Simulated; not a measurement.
# Co2AgCu, a composed functional: a self-consistent calculation at fixed positions

Program: an electronic-structure code (development build), plane waves with its own PAW datasets. The cell is a known structure type with other elements put in, at an estimated volume. It was generated, and needn't be a real material.

## Input

Lengths are in Å, energies in eV and positions fractional. Keys for the starting density, mixing and convergence are left out.

```yaml
crystal:
  lattice:
    - [0.0, 2.954658, 0.0]
    - [3.195549, -1.477329, 0.0]
    - [1.907704, 0.0, -5.875843]
  atoms:
    - { symbol: Co, position: [0.1457, 0.2914, 0.301] }
    - { symbol: Co, position: [0.8543, 0.7086, 0.699] }
    - { symbol: Ag, position: [0.0, 0.0, 0.0] }
    - { symbol: Cu, position: [0.5, 0.0, 0.5] }
kpoints:
  mp_grid: { grid: [7, 6, 3], shift: [0.0, 0.0, 0.0] }
magnetization:
  spin_polarized: false
scf:
  occupations: { method: fermi_dirac }
  lower_state_search: "off"
hamiltonian:
  pseudopotentials: { kind: paw }
  xc: { exchange: r2scan, correlation: pbesol }
basis:
  ecutwfc: 500
```

## Result

- Free energy: -24511.8500 eV per cell, -6127.9625 eV per atom (its zero depends on the PAW datasets)
- Energy extrapolated to zero smearing: -24511.7140 eV per cell
- Valence electrons: 72
- k-points at the start of the run: 64
- Spin: not polarised

Electrons near each atom are the smooth valence density's integral over a sphere (radii in Å: Co 1.39, Ag 1.40, Cu 1.40). The spheres may overlap, only waves up to 11 Å⁻¹ are summed, and the values aren't ionic charges.

| Atom | Electrons |
|---|---|
| Co 1 | 17.38 |
| Co 2 | 17.38 |
| Ag 3 | 18.17 |
| Cu 4 | 20.43 |

Long-wave Fourier components of the smooth valence density, as its integral over the cell times exp(-iG·r), in electrons:

| h k l | d, Å | Re | Im |
|---|---|---|---|
| 0 0 1 | 5.876 | -10.5 | 0.00 |
| 0 1 1 | 3.122 | -23.4 | 0.00 |
| 0 1 0 | 3.039 | 21.0 | 0.00 |
| 0 0 2 | 2.938 | 6.87 | 0.00 |
| 1 0 0 | 2.657 | 12.2 | 0.00 |
| 1 -1 0 | 2.657 | 12.2 | 0.00 |
| 1 0 1 | 2.554 | 2.67 | 0.00 |
| 1 -1 -1 | 2.554 | 2.67 | 0.00 |
| 0 1 2 | 2.541 | 42.3 | 0.00 |
| 0 1 -1 | 2.413 | 19.7 | 0.00 |
| 1 -1 1 | 2.307 | 34.5 | 0.00 |
| 1 0 -1 | 2.307 | 34.5 | 0.00 |
| 1 0 2 | 2.118 | -3.14 | 0.00 |
| 1 -1 -2 | 2.118 | -3.14 | 0.00 |

This state isn't known to be the ground state.
